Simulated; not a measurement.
# Si4CaAu2Ag2Sr, a composed functional: a self-consistent calculation at fixed positions

Program: an electronic-structure code (development build), plane waves with its own PAW datasets. The cell is a stack of two films. It was generated, and needn't be a real material.

## Input

Lengths are in Å, energies in eV and positions fractional. Keys for the starting density, mixing and convergence are left out.

```yaml
crystal:
  lattice:
    - [4.249316, -0.003174, -0.000228]
    - [0.003174, -4.101246, -0.098917]
    - [-0.000574, 0.249395, 11.252652]
  atoms:
    - { symbol: Si, position: [0.523816, 0.90682, 0.275461] }
    - { symbol: Si, position: [0.568787, 0.870705, 0.066585] }
    - { symbol: Ca, position: [0.067797, 0.417915, 0.160882] }
    - { symbol: Au, position: [0.547289, 0.423297, 0.38787] }
    - { symbol: Au, position: [0.039514, 0.929618, 0.38298] }
    - { symbol: Si, position: [0.062178, 0.880076, 0.884597] }
    - { symbol: Si, position: [0.019524, 0.884321, 0.678565] }
    - { symbol: Ag, position: [0.53012, 0.910492, 0.523152] }
    - { symbol: Ag, position: [0.081681, 0.374829, 0.541184] }
    - { symbol: Sr, position: [0.525203, 0.420287, 0.786509] }
kpoints:
  mp_grid: { grid: [4, 5, 2], shift: [0.5, 0.0, 0.5] }
magnetization:
  spin_polarized: false
scf:
  occupations: { method: fermi_dirac }
  lower_state_search: "off"
hamiltonian:
  pseudopotentials: { kind: paw }
  xc: { exchange: { rpbe: 0.81, pbe: 0.19 }, correlation: lda }
basis:
  ecutwfc: 420
```

## Result

- Free energy: -49849.9098 eV per cell, -4984.9910 eV per atom (its zero depends on the PAW datasets)
- Energy extrapolated to zero smearing: -49849.8321 eV per cell
- Valence electrons: 112
- k-points at the start of the run: 20
- Spin: not polarised

Electrons near each atom are the smooth valence density's integral over a sphere (radii in Å: Si 1.40, Ca 1.40, Au 1.40, Ag 1.40, Sr 1.40). The spheres may overlap, only waves up to 11 Å⁻¹ are summed, and the values aren't ionic charges.

| Atom | Electrons |
|---|---|
| Si 1 | 3.93 |
| Si 2 | 3.19 |
| Ca 3 | 8.46 |
| Au 4 | 18.30 |
| Au 5 | 18.26 |
| Si 6 | 3.23 |
| Si 7 | 3.46 |
| Ag 8 | 18.50 |
| Ag 9 | 18.42 |
| Sr 10 | 8.14 |

Long-wave Fourier components of the smooth valence density, as its integral over the cell times exp(-iG·r), in electrons:

| h k l | d, Å | Re | Im |
|---|---|---|---|
| 0 0 1 | 11.243 | -52.4 | -15.0 |
| 0 0 2 | 5.622 | 22.2 | 14.8 |
| 1 0 0 | 4.249 | -1.32 | -5.75 |
| 0 1 0 | 4.098 | -3.09 | -4.17 |
| 1 0 -1 | 3.975 | 3.31 | 7.38 |
| 1 0 1 | 3.975 | 3.01 | -1.99 |
| 0 1 -1 | 3.909 | -6.07 | 3.30 |
| 0 1 1 | 3.794 | -4.20 | 0.58 |
| 0 0 3 | 3.748 | -16.3 | -11.0 |
| 1 0 -2 | 3.390 | 3.60 | 5.81 |
| 1 0 2 | 3.390 | -6.30 | -10.7 |
| 0 1 -2 | 3.387 | 11.0 | -3.20 |
| 0 1 2 | 3.241 | 3.69 | 5.35 |
| 1 1 0 | 2.952 | -2.24 | -2.42 |

This state isn't known to be the ground state.
